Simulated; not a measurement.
# H2BaGe2, PBE: a self-consistent calculation at fixed positions

Program: an electronic-structure code (development build), plane waves with its own PAW datasets. The cell is a known structure type with other elements put in, at an estimated volume. It was generated, and needn't be a real material.

## Input

Lengths are in Å, energies in eV and positions fractional. Keys for the starting density, mixing and convergence are left out.

```yaml
crystal:
  lattice:
    - [2.282604, 3.953584, 0.0]
    - [-2.282604, 3.953584, 0.0]
    - [0.0, 0.0, 4.938704]
  atoms:
    - { symbol: H, position: [0.3333, 0.3334, 0.1232] }
    - { symbol: H, position: [0.6667, 0.6666, 0.8768] }
    - { symbol: Ba, position: [0.0, 0.0, 0.0] }
    - { symbol: Ge, position: [0.3333, 0.3334, 0.468] }
    - { symbol: Ge, position: [0.6667, 0.6666, 0.532] }
kpoints:
  mp_grid: { grid: [5, 5, 4], shift: [0.0, 0.0, 0.5] }
magnetization:
  spin_polarized: false
scf:
  occupations: { method: fermi_dirac, width: 0.0234 }
  lower_state_search: "off"
hamiltonian:
  pseudopotentials: { kind: paw }
  xc: pbe
basis:
  ecutwfc: 420
```

## Result

- Free energy: -14572.3013 eV per cell, -2914.4603 eV per atom (its zero depends on the PAW datasets)
- Energy extrapolated to zero smearing: -14572.3002 eV per cell
- Valence electrons: 40
- k-points at the start of the run: 30
- Spin: not polarised

Electrons near each atom are the smooth valence density's integral over a sphere (radii in Å: H 0.66, Ba 1.40, Ge 1.40). The spheres may overlap, only waves up to 11 Å⁻¹ are summed, and the values aren't ionic charges.

| Atom | Electrons |
|---|---|
| H 1 | 0.66 |
| H 2 | 0.66 |
| Ba 3 | 7.37 |
| Ge 4 | 12.95 |
| Ge 5 | 12.95 |

Long-wave Fourier components of the smooth valence density, as its integral over the cell times exp(-iG·r), in electrons:

| h k l | d, Å | Re | Im |
|---|---|---|---|
| 0 0 1 | 4.939 | -15.8 | 0.00 |
| 0 1 0 | 3.954 | -6.76 | 0.00 |
| 1 1 0 | 3.954 | -6.75 | 0.00 |
| 1 0 0 | 3.954 | -6.75 | 0.00 |
| 0 1 1 | 3.086 | 8.52 | 0.00 |
| 0 1 -1 | 3.086 | 16.9 | 0.00 |
| 1 1 1 | 3.086 | 16.8 | 0.00 |
| 1 1 -1 | 3.086 | 8.50 | 0.00 |
| 1 0 1 | 3.086 | 8.50 | 0.00 |
| 1 0 -1 | 3.086 | 16.8 | 0.00 |
| 0 0 2 | 2.469 | 18.0 | 0.00 |
| 1 2 0 | 2.283 | 18.9 | 0.00 |
| 1 -1 0 | 2.283 | 18.9 | 0.00 |
| 2 1 0 | 2.283 | 18.9 | 0.00 |

This state isn't known to be the ground state.
